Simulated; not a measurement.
# RbP3Zn4, r2SCAN: a self-consistent calculation at fixed positions

Program: an electronic-structure code (development build), plane waves with its own PAW datasets. The cell is a known structure type with other elements put in, at an estimated volume, with no exact symmetry. It was generated, and needn't be a real material.

## Input

Lengths are in Å, energies in eV and positions fractional. Keys for the starting density, mixing and convergence are left out.

```yaml
crystal:
  lattice:
    - [4.01322302, -0.05963166, 0.01677932]
    - [-0.05963166, 4.00116328, -0.03337358]
    - [0.04243768, -0.08440925, 10.49690265]
  atoms:
    - { symbol: Rb, position: [0.997855, 0.011064, 0.501842] }
    - { symbol: P, position: [0.495303, 0.493883, 0.280565] }
    - { symbol: P, position: [0.492775, 0.520538, 0.722932] }
    - { symbol: P, position: [0.995298, 0.006251, 0.003375] }
    - { symbol: Zn, position: [0.002815, 0.480943, 0.154636] }
    - { symbol: Zn, position: [0.504948, 0.993342, 0.152987] }
    - { symbol: Zn, position: [0.980807, 0.483212, 0.842165] }
    - { symbol: Zn, position: [0.500106, 0.997397, 0.846825] }
kpoints:
  mp_grid: { grid: [5, 5, 2], shift: [0.5, 0.5, 0.5] }
magnetization:
  spin_polarized: false
scf:
  occupations: { method: fermi_dirac }
  lower_state_search: "off"
hamiltonian:
  pseudopotentials: { kind: paw }
  xc: r2scan
basis:
  ecutwfc: 500
```

## Result

- Free energy: -18861.3584 eV per cell, -2357.6698 eV per atom (its zero depends on the PAW datasets)
- Energy extrapolated to zero smearing: -18861.3582 eV per cell
- Valence electrons: 72
- k-points at the start of the run: 25
- Spin: not polarised

Electrons near each atom are the smooth valence density's integral over a sphere (radii in Å: Rb 1.40, P 1.39, Zn 1.40). The spheres may overlap, only waves up to 11 Å⁻¹ are summed, and the values aren't ionic charges.

| Atom | Electrons |
|---|---|
| Rb 1 | 7.45 |
| P 2 | 4.58 |
| P 3 | 4.63 |
| P 4 | 4.71 |
| Zn 5 | 11.36 |
| Zn 6 | 11.35 |
| Zn 7 | 11.36 |
| Zn 8 | 11.37 |

Long-wave Fourier components of the smooth valence density, as its integral over the cell times exp(-iG·r), in electrons:

| h k l | d, Å | Re | Im |
|---|---|---|---|
| 0 0 1 | 10.496 | 20.7 | 0.14 |
| 0 0 2 | 5.248 | -11.9 | -0.32 |
| 1 0 0 | 4.012 | 2.44 | 1.24 |
| 0 1 0 | 3.999 | 2.62 | -1.84 |
| 0 1 -1 | 3.758 | -0.89 | -0.56 |
| 1 0 1 | 3.757 | -2.76 | 0.77 |
| 1 0 -1 | 3.738 | -1.14 | 0.71 |
| 0 1 1 | 3.717 | -1.59 | -0.73 |
| 0 0 3 | 3.498 | -35.4 | -0.63 |
| 0 1 -2 | 3.206 | 10.9 | 0.15 |
| 1 0 2 | 3.199 | 8.98 | -0.66 |
| 1 0 -2 | 3.175 | 10.6 | 0.27 |
| 0 1 2 | 3.156 | 10.9 | -0.15 |
| 1 -1 0 | 2.875 | -23.9 | 2.49 |

This state isn't known to be the ground state.
